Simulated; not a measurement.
# Cu5Sr, r2SCAN: a self-consistent calculation at fixed positions

Program: an electronic-structure code (development build), plane waves with its own PAW datasets. The cell matches entry 1524108 of the Crystallography Open Database, at 1.019 times its volume per atom.

## Input

Lengths are in Å, energies in eV and positions fractional. Keys for the starting density, mixing and convergence are left out.

```yaml
crystal:
  lattice:
    - [5.293994, 0.0, 0.0]
    - [-2.646997, 4.584734, 0.0]
    - [0.0, 0.0, 4.083449]
  atoms:
    - { symbol: Cu, position: [0.3333, 0.6667, 0.0] }
    - { symbol: Cu, position: [0.6666, 0.3333, 0.0] }
    - { symbol: Sr, position: [0.0, 0.0, 0.0] }
    - { symbol: Cu, position: [0.5, 0.0, 0.5] }
    - { symbol: Cu, position: [0.5, 0.5, 0.5] }
    - { symbol: Cu, position: [0.0, 0.5, 0.5] }
kpoints:
  mp_grid: { grid: [4, 4, 5], shift: [0.0, 0.0, 0.5] }
magnetization:
  spin_polarized: false
scf:
  occupations: { method: cold, width: 0.2713 }
  lower_state_search: "off"
hamiltonian:
  pseudopotentials: { kind: paw }
  xc: r2scan
basis:
  ecutwfc: 500
```

## Result

- Free energy: -36711.4581 eV per cell, -6118.5763 eV per atom (its zero depends on the PAW datasets)
- Energy extrapolated to zero smearing: -36711.4511 eV per cell
- Valence electrons: 105
- k-points at the start of the run: 21
- Spin: not polarised

Electrons near each atom are the smooth valence density's integral over a sphere (radii in Å: Cu 1.40, Sr 1.40). The spheres may overlap, only waves up to 11 Å⁻¹ are summed, and the values aren't ionic charges.

| Atom | Electrons |
|---|---|
| Cu 1 | 18.61 |
| Cu 2 | 18.61 |
| Sr 3 | 8.05 |
| Cu 4 | 18.61 |
| Cu 5 | 18.61 |
| Cu 6 | 18.61 |

Long-wave Fourier components of the smooth valence density, as its integral over the cell times exp(-iG·r), in electrons:

| h k l | d, Å | Re | Im |
|---|---|---|---|
| 0 1 0 | 4.585 | -26.9 | 0.00 |
| 1 0 0 | 4.585 | -26.9 | -0.01 |
| 1 -1 0 | 4.585 | -26.9 | -0.01 |
| 0 0 1 | 4.083 | -10.0 | 0.00 |
| 0 1 1 | 3.049 | 4.75 | 0.00 |
| 0 1 -1 | 3.049 | 4.75 | 0.00 |
| 1 0 1 | 3.049 | 4.74 | 0.00 |
| 1 0 -1 | 3.049 | 4.74 | 0.00 |
| 1 -1 1 | 3.049 | 4.74 | 0.00 |
| 1 -1 -1 | 3.049 | 4.74 | 0.00 |
| 1 1 0 | 2.647 | 17.6 | 0.01 |
| 1 -2 0 | 2.647 | 17.6 | 0.01 |
| 2 -1 0 | 2.647 | 17.6 | 0.02 |
| 0 2 0 | 2.292 | 28.2 | 0.00 |

This state isn't known to be the ground state.
